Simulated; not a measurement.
# O4Sc2K2, r2SCAN: a self-consistent calculation at fixed positions

Program: an electronic-structure code (development build), plane waves with its own PAW datasets. The cell is a known structure type with other elements put in, at an estimated volume. It was generated, and needn't be a real material.

## Input

Lengths are in Å, energies in eV and positions fractional. Keys for the starting density, mixing and convergence are left out.

```yaml
crystal:
  lattice:
    - [3.170802, 0.0, 0.0]
    - [-1.585401, 2.745996, 0.0]
    - [0.0, 0.0, 12.470584]
  atoms:
    - { symbol: O, position: [0.3333, 0.6667, 0.0837] }
    - { symbol: O, position: [0.6666, 0.3333, 0.5837] }
    - { symbol: O, position: [0.3333, 0.6667, 0.4163] }
    - { symbol: O, position: [0.6667, 0.3334, 0.9163] }
    - { symbol: Sc, position: [0.0, 0.0, 0.0] }
    - { symbol: Sc, position: [0.0, 0.0, 0.5] }
    - { symbol: K, position: [0.6667, 0.3333, 0.25] }
    - { symbol: K, position: [0.3334, 0.6667, 0.75] }
kpoints:
  mp_grid: { grid: [7, 7, 2], shift: [0.0, 0.0, 0.5] }
magnetization:
  spin_polarized: false
scf:
  occupations: { method: fermi_dirac }
  lower_state_search: "off"
hamiltonian:
  pseudopotentials: { kind: paw }
  xc: r2scan
basis:
  ecutwfc: 500
```

## Result

- Free energy: -9654.1163 eV per cell, -1206.7645 eV per atom (its zero depends on the PAW datasets)
- Energy extrapolated to zero smearing: -9654.1163 eV per cell
- Valence electrons: 64
- k-points at the start of the run: 49
- Spin: not polarised

Electrons near each atom are the smooth valence density's integral over a sphere (radii in Å: O 0.95, Sc 1.40, K 1.40). The spheres may overlap, only waves up to 11 Å⁻¹ are summed, and the values aren't ionic charges.

| Atom | Electrons |
|---|---|
| O 1 | 5.76 |
| O 2 | 5.76 |
| O 3 | 5.76 |
| O 4 | 5.76 |
| Sc 5 | 10.10 |
| Sc 6 | 10.10 |
| K 7 | 7.92 |
| K 8 | 7.92 |

Long-wave Fourier components of the smooth valence density, as the integral over the cell of the density times exp(-iG·r), in electrons:

| h k l | d, Å | Re | Im |
|---|---|---|---|
| 0 0 2 | 6.235 | 15.0 | 0.00 |
| 0 0 4 | 3.118 | 13.6 | 0.00 |
| 0 1 0 | 2.746 | -1.75 | 0.00 |
| 1 0 0 | 2.746 | -1.75 | 0.00 |
| 1 -1 0 | 2.746 | -1.75 | 0.00 |
| 0 1 1 | 2.682 | -0.44 | 0.00 |
| 0 1 -1 | 2.682 | 0.43 | 0.00 |
| 1 0 1 | 2.682 | 0.44 | 0.00 |
| 1 0 -1 | 2.682 | -0.43 | 0.00 |
| 1 -1 1 | 2.682 | -0.44 | 0.00 |
| 1 -1 -1 | 2.682 | 0.44 | 0.00 |
| 0 1 2 | 2.513 | 11.0 | 0.00 |
| 0 1 -2 | 2.513 | 11.0 | 0.00 |
| 1 0 2 | 2.513 | 11.0 | 0.00 |

This state isn't known to be the ground state.
